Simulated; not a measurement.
# As2LaZr2, PBE: a self-consistent calculation at fixed positions

Program: an electronic-structure code (development build), plane waves with its own PAW datasets. The cell is a known structure type with other elements put in, then strained and with its atoms displaced. It was generated, and needn't be a real material.

## Input

Lengths are in Å, energies in eV and positions fractional. Keys for the starting density, mixing and convergence are left out.

```yaml
crystal:
  lattice:
    - [2.066777, 3.721335, 0.036189]
    - [-2.224865, 3.812606, -0.079551]
    - [0.195059, -0.042193, 7.383271]
  atoms:
    - { symbol: As, position: [0.324931, 0.339107, 0.260689] }
    - { symbol: As, position: [0.674965, 0.673443, 0.745766] }
    - { symbol: La, position: [0.993029, 0.987967, 0.993461] }
    - { symbol: Zr, position: [0.339427, 0.32461, 0.624619] }
    - { symbol: Zr, position: [0.664337, 0.670691, 0.383292] }
kpoints:
  mp_grid: { grid: [5, 5, 3], shift: [0.5, 0.0, 0.5] }
magnetization:
  spin_polarized: false
scf:
  occupations: { method: cold, width: 0.1591 }
  lower_state_search: "off"
hamiltonian:
  pseudopotentials: { kind: paw }
  xc: pbe
basis:
  ecutwfc: 420
```

## Result

- Free energy: -24334.5836 eV per cell, -4866.9167 eV per atom (its zero depends on the PAW datasets)
- Energy extrapolated to zero smearing: -24334.5885 eV per cell
- Valence electrons: 65
- k-points at the start of the run: 38
- Spin: not polarised

Electrons near each atom are the smooth valence density's integral over a sphere (radii in Å: As 1.40, La 1.40, Zr 1.40). The spheres may overlap, only waves up to 11 Å⁻¹ are summed, and the values aren't ionic charges.

| Atom | Electrons |
|---|---|
| As 1 | 14.43 |
| As 2 | 14.47 |
| La 3 | 8.23 |
| Zr 4 | 10.24 |
| Zr 5 | 10.22 |

Long-wave Fourier components of the smooth valence density, as its integral over the cell times exp(-iG·r), in electrons:

| h k l | d, Å | Re | Im |
|---|---|---|---|
| 0 0 1 | 7.375 | -7.50 | 0.79 |
| 0 1 0 | 3.792 | -12.9 | 0.77 |
| 1 1 0 | 3.764 | -14.8 | 1.15 |
| 0 0 2 | 3.688 | -16.4 | 1.33 |
| 1 0 0 | 3.658 | -12.6 | 0.32 |
| 0 1 -1 | 3.446 | 20.8 | -0.34 |
| 1 1 -1 | 3.366 | 0.12 | 1.07 |
| 1 1 1 | 3.340 | 20.3 | -0.29 |
| 1 0 1 | 3.332 | -1.21 | 0.30 |
| 0 1 1 | 3.304 | -1.03 | 1.51 |
| 1 0 -1 | 3.226 | 21.1 | 0.38 |
| 0 1 -2 | 2.715 | 20.1 | 0.56 |
| 1 0 2 | 2.651 | 4.12 | 0.56 |
| 1 1 -2 | 2.647 | 5.74 | -0.35 |

This state isn't known to be the ground state.
